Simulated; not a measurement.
# Ba4CoS7, a composed functional: a self-consistent calculation at fixed positions

Program: an electronic-structure code (development build), plane waves with its own PAW datasets. The cell is a known structure type with other elements put in, at an estimated volume. It was generated, and needn't be a real material.

## Input

Lengths are in Å, energies in eV and positions fractional. Keys for the starting density, mixing and convergence are left out.

```yaml
crystal:
  lattice:
    - [0.0, 4.09691462, 0.0]
    - [6.66445237, -2.04845731, 0.0]
    - [3.1095168, 0.0, -11.80660596]
  atoms:
    - { symbol: Ba, position: [0.12159, 0.24318, 0.07234] }
    - { symbol: Ba, position: [0.87841, 0.75682, 0.92766] }
    - { symbol: Ba, position: [0.3212, 0.6424, 0.33743] }
    - { symbol: Ba, position: [0.6788, 0.3576, 0.66257] }
    - { symbol: Co, position: [0.0, 0.0, 0.5] }
    - { symbol: S, position: [0.969, 0.938, 0.3005] }
    - { symbol: S, position: [0.031, 0.062, 0.6995] }
    - { symbol: S, position: [0.2574, 0.5148, 0.8559] }
    - { symbol: S, position: [0.7426, 0.4852, 0.1441] }
    - { symbol: S, position: [0.351, 0.702, 0.5473] }
    - { symbol: S, position: [0.649, 0.298, 0.4527] }
    - { symbol: S, position: [0.5, 0.0, 0.0] }
kpoints:
  mp_grid: { grid: [5, 3, 2], shift: [0.0, 0.0, 0.0] }
magnetization:
  spin_polarized: false
scf:
  occupations: { method: fermi_dirac }
  lower_state_search: "off"
hamiltonian:
  pseudopotentials: { kind: paw }
  xc: { exchange: { b88: 0.82, rpbe: 0.18 }, correlation: pbe }
basis:
  ecutwfc: 420
```

## Result

- Free energy: -35363.6660 eV per cell, -2946.9722 eV per atom (its zero depends on the PAW datasets)
- Energy extrapolated to zero smearing: -35363.3792 eV per cell
- Valence electrons: 99
- k-points at the start of the run: 16
- Spin: not polarised

Electrons near each atom are the smooth valence density's integral over a sphere (radii in Å: Ba 1.40, Co 1.39, S 1.32). The spheres may overlap, only waves up to 11 Å⁻¹ are summed, and the values aren't ionic charges.

| Atom | Electrons |
|---|---|
| Ba 1 | 7.53 |
| Ba 2 | 7.53 |
| Ba 3 | 7.50 |
| Ba 4 | 7.50 |
| Co 5 | 15.87 |
| S 6 | 5.27 |
| S 7 | 5.27 |
| S 8 | 5.27 |
| S 9 | 5.27 |
| S 10 | 5.17 |
| S 11 | 5.17 |
| S 12 | 5.31 |

Long-wave Fourier components of the smooth valence density, as its integral over the cell times exp(-iG·r), in electrons:

| h k l | d, Å | Re | Im |
|---|---|---|---|
| 0 0 1 | 11.807 | -11.3 | 0.00 |
| 0 1 0 | 6.445 | 8.18 | 0.00 |
| 0 1 1 | 6.381 | -7.88 | 0.00 |
| 0 0 2 | 5.903 | 20.5 | 0.00 |
| 0 1 -1 | 5.134 | -14.4 | 0.00 |
| 0 1 2 | 5.039 | -0.69 | 0.00 |
| 0 0 3 | 3.936 | -3.11 | 0.00 |
| 1 0 0 | 3.904 | 15.6 | 0.00 |
| 1 -1 0 | 3.904 | 15.6 | 0.00 |
| 0 1 -2 | 3.888 | 28.6 | 0.00 |
| 0 1 3 | 3.819 | -18.8 | 0.00 |
| 1 0 1 | 3.795 | -8.85 | 0.00 |
| 1 -1 -1 | 3.795 | -8.85 | 0.00 |
| 1 0 -1 | 3.625 | -5.80 | 0.00 |

This state isn't known to be the ground state.
